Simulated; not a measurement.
# O2Ge4Ba4Mn4, a composed functional: a self-consistent calculation at fixed positions

Program: an electronic-structure code (development build), plane waves with its own PAW datasets. The cell is a known structure type with other elements put in, at an estimated volume. It was generated, and needn't be a real material.

## Input

Lengths are in Å, energies in eV and positions fractional. Keys for the starting density, mixing and convergence are left out.

```yaml
crystal:
  lattice:
    - [4.480106, 0.0, 0.0]
    - [-2.240053, 3.879886, 0.0]
    - [0.0, 0.0, 19.061853]
  atoms:
    - { symbol: O, position: [0.3333, 0.6667, 0.75] }
    - { symbol: O, position: [0.6666, 0.3333, 0.25] }
    - { symbol: Ge, position: [0.3333, 0.6667, 0.3873] }
    - { symbol: Ge, position: [0.6666, 0.3333, 0.8873] }
    - { symbol: Ge, position: [0.3333, 0.6667, 0.1127] }
    - { symbol: Ge, position: [0.6667, 0.3334, 0.6127] }
    - { symbol: Ba, position: [0.0, 0.0, 0.25] }
    - { symbol: Ba, position: [0.0, 0.0, 0.75] }
    - { symbol: Ba, position: [0.0, 0.0, 0.0] }
    - { symbol: Ba, position: [0.0, 0.0, 0.5] }
    - { symbol: Mn, position: [0.3333, 0.6667, 0.6495] }
    - { symbol: Mn, position: [0.6666, 0.3333, 0.1495] }
    - { symbol: Mn, position: [0.3333, 0.6667, 0.8505] }
    - { symbol: Mn, position: [0.6667, 0.3334, 0.3505] }
kpoints:
  mp_grid: { grid: [5, 5, 1], shift: [0.0, 0.0, 0.5] }
magnetization:
  spin_polarized: false
scf:
  occupations: { method: cold, width: 0.1739 }
  lower_state_search: "off"
hamiltonian:
  pseudopotentials: { kind: paw }
  xc:
    exchange: { pbe: { weight: 1.0, kappa: 0.532, mu: 0.1417 } }
    correlation: lyp
basis:
  ecutwfc: 420
```

## Result

- Free energy: -57066.0542 eV per cell, -4076.1467 eV per atom (its zero depends on the PAW datasets)
- Energy extrapolated to zero smearing: -57066.0437 eV per cell
- Valence electrons: 168
- k-points at the start of the run: 13
- Spin: not polarised

Electrons near each atom are the smooth valence density's integral over a sphere (radii in Å: O 0.95, Ge 1.40, Ba 1.40, Mn 1.40). The spheres may overlap, only waves up to 11 Å⁻¹ are summed, and the values aren't ionic charges.

| Atom | Electrons |
|---|---|
| O 1 | 5.68 |
| O 2 | 5.68 |
| Ge 3 | 12.85 |
| Ge 4 | 12.85 |
| Ge 5 | 12.85 |
| Ge 6 | 12.85 |
| Ba 7 | 7.45 |
| Ba 8 | 7.45 |
| Ba 9 | 7.37 |
| Ba 10 | 7.37 |
| Mn 11 | 14.48 |
| Mn 12 | 14.48 |
| Mn 13 | 14.48 |
| Mn 14 | 14.48 |

Long-wave Fourier components of the smooth valence density, as its integral over the cell times exp(-iG·r), in electrons:

| h k l | d, Å | Re | Im |
|---|---|---|---|
| 0 0 2 | 9.531 | -20.9 | 0.00 |
| 0 0 4 | 4.766 | -51.6 | 0.00 |
| 0 1 0 | 3.880 | -30.6 | 0.01 |
| 1 0 0 | 3.880 | -30.6 | -0.01 |
| 1 -1 0 | 3.880 | -30.6 | -0.02 |
| 0 1 1 | 3.802 | -16.9 | 0.00 |
| 0 1 -1 | 3.802 | 16.9 | -0.01 |
| 1 0 1 | 3.802 | 16.9 | 0.00 |
| 1 0 -1 | 3.802 | -16.9 | -0.01 |
| 1 -1 1 | 3.802 | -16.9 | -0.01 |
| 1 -1 -1 | 3.802 | 16.9 | 0.01 |
| 0 1 2 | 3.594 | 8.43 | 0.00 |
| 0 1 -2 | 3.594 | 8.43 | 0.00 |
| 1 0 2 | 3.594 | 8.43 | 0.00 |

This state isn't known to be the ground state.
